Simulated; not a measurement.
# Rh5B3Eu2, PBE +U: a self-consistent calculation at fixed positions

Program: an electronic-structure code (development build), plane waves with its own PAW datasets. The cell is a crystal's, with a point defect. It was generated, and needn't be a real material.

## Input

Lengths are in Å, energies in eV and positions fractional. Keys for the starting density, mixing and convergence are left out.

```yaml
crystal:
  lattice:
    - [-5.593852, 0.0172, -0.002289]
    - [2.799267, -0.007728, 5.778422]
    - [2.781402, 5.056418, 0.001914]
  atoms:
    - { symbol: Rh, position: [0.503596, 0.00244, 0.990282], spin: 1.0 }
    - { symbol: B, position: [0.783321, 0.268447, 0.314956] }
    - { symbol: B, position: [0.543635, 0.745194, 0.32356] }
    - { symbol: B, position: [0.22008, 0.746761, 0.674853] }
    - { symbol: Rh, position: [0.253276, 0.502575, 0.501834], spin: 1.0 }
    - { symbol: Rh, position: [0.765259, 0.495529, 0.509517], spin: -1.0 }
    - { symbol: Eu, position: [0.14152, 0.289076, 0.992387], spin: -7.0 }
    - { symbol: Eu, position: [0.879379, 0.715605, 0.013487], spin: -7.0 }
    - { symbol: Rh, position: [0.004159, 0.993079, 0.501446], spin: 1.0 }
    - { symbol: Rh, position: [0.487529, 0.9909, 0.489315], spin: -1.0 }
kpoints:
  mp_grid: { grid: [4, 3, 4], shift: [0.5, 0.5, 0.5] }
magnetization:
  spin_polarized: true
scf:
  occupations: { method: fermi_dirac }
hamiltonian:
  pseudopotentials: { kind: paw }
  xc: pbe
  hubbard:
    sites: [{ species: Eu, l: f, u_eff: 4.74 }]
    projectors: all-electron-ortho-atomic
basis:
  ecutwfc: 420
```

## Result

- Free energy: -50019.2275 eV per cell, -5001.9228 eV per atom (its zero depends on the PAW datasets)
- Energy extrapolated to zero smearing: -50019.1550 eV per cell
- Valence electrons: 128
- k-points at the start of the run: 24
- Spin: collinear
- Total spin moment of the cell: about -14.1 μB

Electrons near each atom are the smooth valence density's integral over a sphere (radii in Å: Rh 1.40, B 1.15, Eu 1.40). The spheres may overlap, only waves up to 11 Å⁻¹ are summed, and the values aren't ionic charges. The spin moments are the program's own, from other spheres that don't overlap.

| Atom | Electrons | Spin moment, μB |
|---|---|---|
| Rh 1 | 16.30 | 0.03 |
| B 2 | 2.83 | 0.00 |
| B 3 | 2.83 | 0.00 |
| B 4 | 2.98 | 0.00 |
| Rh 5 | 16.45 | 0.02 |
| Rh 6 | 16.47 | 0.02 |
| Eu 7 | 14.89 | -6.86 |
| Eu 8 | 14.89 | -6.84 |
| Rh 9 | 16.32 | 0.04 |
| Rh 10 | 16.38 | 0.03 |

Long-wave Fourier components of the smooth valence density, as its integral over the cell times exp(-iG·r), in electrons:

| h k l | d, Å | Re | Im |
|---|---|---|---|
| 0 1 0 | 5.777 | 7.98 | 3.61 |
| 0 0 1 | 5.065 | -18.9 | -1.53 |
| 1 -1 0 | 4.519 | -4.61 | 0.05 |
| 1 0 0 | 4.518 | 3.57 | -1.80 |
| 1 -1 -1 | 4.500 | 2.22 | 0.29 |
| 1 0 -1 | 4.497 | -1.59 | -1.07 |
| 0 1 1 | 3.809 | 7.47 | -2.74 |
| 0 1 -1 | 3.808 | 7.55 | -1.64 |
| 1 -2 0 | 3.031 | -26.3 | -0.76 |
| 1 1 0 | 3.030 | -25.9 | -0.89 |
| 1 -2 -1 | 3.026 | -27.7 | 2.40 |
| 1 1 -1 | 3.023 | -27.7 | 2.85 |
| 0 2 0 | 2.889 | 30.8 | 2.75 |
| 1 -1 1 | 2.812 | 2.89 | -0.38 |

This state isn't known to be the ground state.
